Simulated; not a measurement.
# Si2Os2Lu, r2SCAN: a self-consistent calculation at fixed positions

Program: an electronic-structure code (development build), plane waves with its own PAW datasets. The cell is a crystal's, with a point defect. It was generated, and needn't be a real material.

## Input

Lengths are in Å, energies in eV and positions fractional. Keys for the starting density, mixing and convergence are left out.

```yaml
crystal:
  lattice:
    - [0.018063, 4.155224, -0.042411]
    - [4.067285, 0.018063, -0.015403]
    - [2.060724, 2.136342, -4.879555]
  atoms:
    - { symbol: Si, position: [0.399641, 0.399832, 0.219457] }
    - { symbol: Si, position: [0.637907, 0.611364, 0.767081] }
    - { symbol: Os, position: [0.760619, 0.21498, 0.507526] }
    - { symbol: Os, position: [0.241081, 0.756076, 0.501198] }
    - { symbol: Lu, position: [0.000609, 0.000769, 0.004441] }
kpoints:
  mp_grid: { grid: [5, 5, 4], shift: [0.5, 0.5, 0.0] }
magnetization:
  spin_polarized: false
scf:
  occupations: { method: cold, width: 0.0273 }
  lower_state_search: "off"
hamiltonian:
  pseudopotentials: { kind: paw }
  xc: r2scan
basis:
  ecutwfc: 500
```

## Result

- Free energy: -38820.1027 eV per cell, -7764.0205 eV per atom (its zero depends on the PAW datasets)
- Energy extrapolated to zero smearing: -38820.1028 eV per cell
- Valence electrons: 65
- k-points at the start of the run: 51
- Spin: not polarised

Electrons near each atom are the smooth valence density's integral over a sphere (radii in Å: Si 1.40, Os 1.40, Lu 1.40). The spheres may overlap, only waves up to 11 Å⁻¹ are summed, and the values aren't ionic charges.

| Atom | Electrons |
|---|---|
| Si 1 | 4.05 |
| Si 2 | 4.30 |
| Os 3 | 15.12 |
| Os 4 | 15.12 |
| Lu 5 | 22.83 |

Long-wave Fourier components of the smooth valence density, as its integral over the cell times exp(-iG·r), in electrons:

| h k l | d, Å | Re | Im |
|---|---|---|---|
| 0 0 1 | 4.850 | -3.73 | 0.16 |
| 1 0 1 | 3.847 | 14.7 | -0.34 |
| 1 0 0 | 3.791 | 18.0 | 0.24 |
| 0 1 1 | 3.761 | 14.2 | -0.82 |
| 0 1 0 | 3.741 | 19.2 | 0.27 |
| 1 1 1 | 2.919 | 1.18 | -1.93 |
| 1 -1 0 | 2.894 | 1.58 | 1.53 |
| 1 0 2 | 2.577 | 17.7 | -1.05 |
| 0 1 2 | 2.540 | 17.4 | -0.86 |
| 1 0 -1 | 2.527 | 15.3 | 0.25 |
| 1 1 2 | 2.523 | 30.3 | -0.51 |
| 0 1 -1 | 2.522 | 13.6 | 0.04 |
| 1 -1 1 | 2.495 | 29.6 | -2.18 |
| 1 1 0 | 2.479 | 29.6 | 1.09 |

This state isn't known to be the ground state.
